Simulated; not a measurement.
# Cd4Au4Eu4, PBE: a self-consistent calculation at fixed positions

Program: an electronic-structure code (development build), plane waves with its own PAW datasets. The cell is strained, with displaced atoms. It was generated, and needn't be a real material.

## Input

Lengths are in Å, energies in eV and positions fractional. Keys for the starting density, mixing and convergence are left out.

```yaml
crystal:
  lattice:
    - [7.697054, 0.021701, -0.064352]
    - [0.012948, 4.545924, -0.038662]
    - [-0.074868, -0.075386, 8.88136]
  atoms:
    - { symbol: Cd, position: [0.149544, 0.256391, 0.063347] }
    - { symbol: Cd, position: [0.360366, 0.74946, 0.556246] }
    - { symbol: Cd, position: [0.648821, 0.252404, 0.441886] }
    - { symbol: Cd, position: [0.849682, 0.748736, 0.937044] }
    - { symbol: Au, position: [0.252579, 0.25347, 0.375026] }
    - { symbol: Au, position: [0.240018, 0.749564, 0.878534] }
    - { symbol: Au, position: [0.760678, 0.25143, 0.1221] }
    - { symbol: Au, position: [0.736584, 0.747832, 0.623318] }
    - { symbol: Eu, position: [0.038986, 0.254657, 0.686541] }
    - { symbol: Eu, position: [0.465237, 0.741997, 0.178607] }
    - { symbol: Eu, position: [0.538137, 0.246426, 0.814915] }
    - { symbol: Eu, position: [0.958338, 0.737382, 0.324886] }
kpoints:
  mp_grid: { grid: [3, 4, 2], shift: [0.5, 0.0, 0.5] }
magnetization:
  spin_polarized: false
scf:
  occupations: { method: fermi_dirac }
  lower_state_search: "off"
hamiltonian:
  pseudopotentials: { kind: paw }
  xc: pbe
basis:
  ecutwfc: 420
```

## Result

- Free energy: -120662.0100 eV per cell, -10055.1675 eV per atom (its zero depends on the PAW datasets)
- Energy extrapolated to zero smearing: -120660.2004 eV per cell
- Valence electrons: 224
- k-points at the start of the run: 12
- Spin: not polarised

Electrons near each atom are the smooth valence density's integral over a sphere (radii in Å: Cd 1.40, Au 1.40, Eu 1.40). The spheres may overlap, only waves up to 11 Å⁻¹ are summed, and the values aren't ionic charges.

| Atom | Electrons |
|---|---|
| Cd 1 | 18.74 |
| Cd 2 | 18.74 |
| Cd 3 | 18.75 |
| Cd 4 | 18.74 |
| Au 5 | 17.82 |
| Au 6 | 17.82 |
| Au 7 | 17.82 |
| Au 8 | 17.85 |
| Eu 9 | 14.67 |
| Eu 10 | 14.66 |
| Eu 11 | 14.67 |
| Eu 12 | 14.67 |

Long-wave Fourier components of the smooth valence density, as its integral over the cell times exp(-iG·r), in electrons:

| h k l | d, Å | Re | Im |
|---|---|---|---|
| 0 0 1 | 8.880 | -0.33 | 0.30 |
| 1 0 0 | 7.696 | -0.72 | 1.22 |
| 1 0 -1 | 5.864 | 20.6 | -0.17 |
| 1 0 1 | 5.768 | 18.5 | -1.69 |
| 0 1 0 | 4.545 | -3.57 | -0.04 |
| 0 0 2 | 4.440 | 16.6 | 0.74 |
| 0 1 -1 | 4.074 | 20.7 | -2.17 |
| 0 1 1 | 4.019 | -20.1 | 1.30 |
| 1 1 0 | 3.923 | -2.40 | -1.60 |
| 1 -1 0 | 3.904 | 0.04 | 2.23 |
| 1 0 -2 | 3.874 | -15.1 | -2.43 |
| 2 0 0 | 3.848 | -31.8 | -1.51 |
| 1 0 2 | 3.818 | 12.5 | 3.11 |
| 1 1 -1 | 3.620 | -0.81 | 0.72 |

This state isn't known to be the ground state.
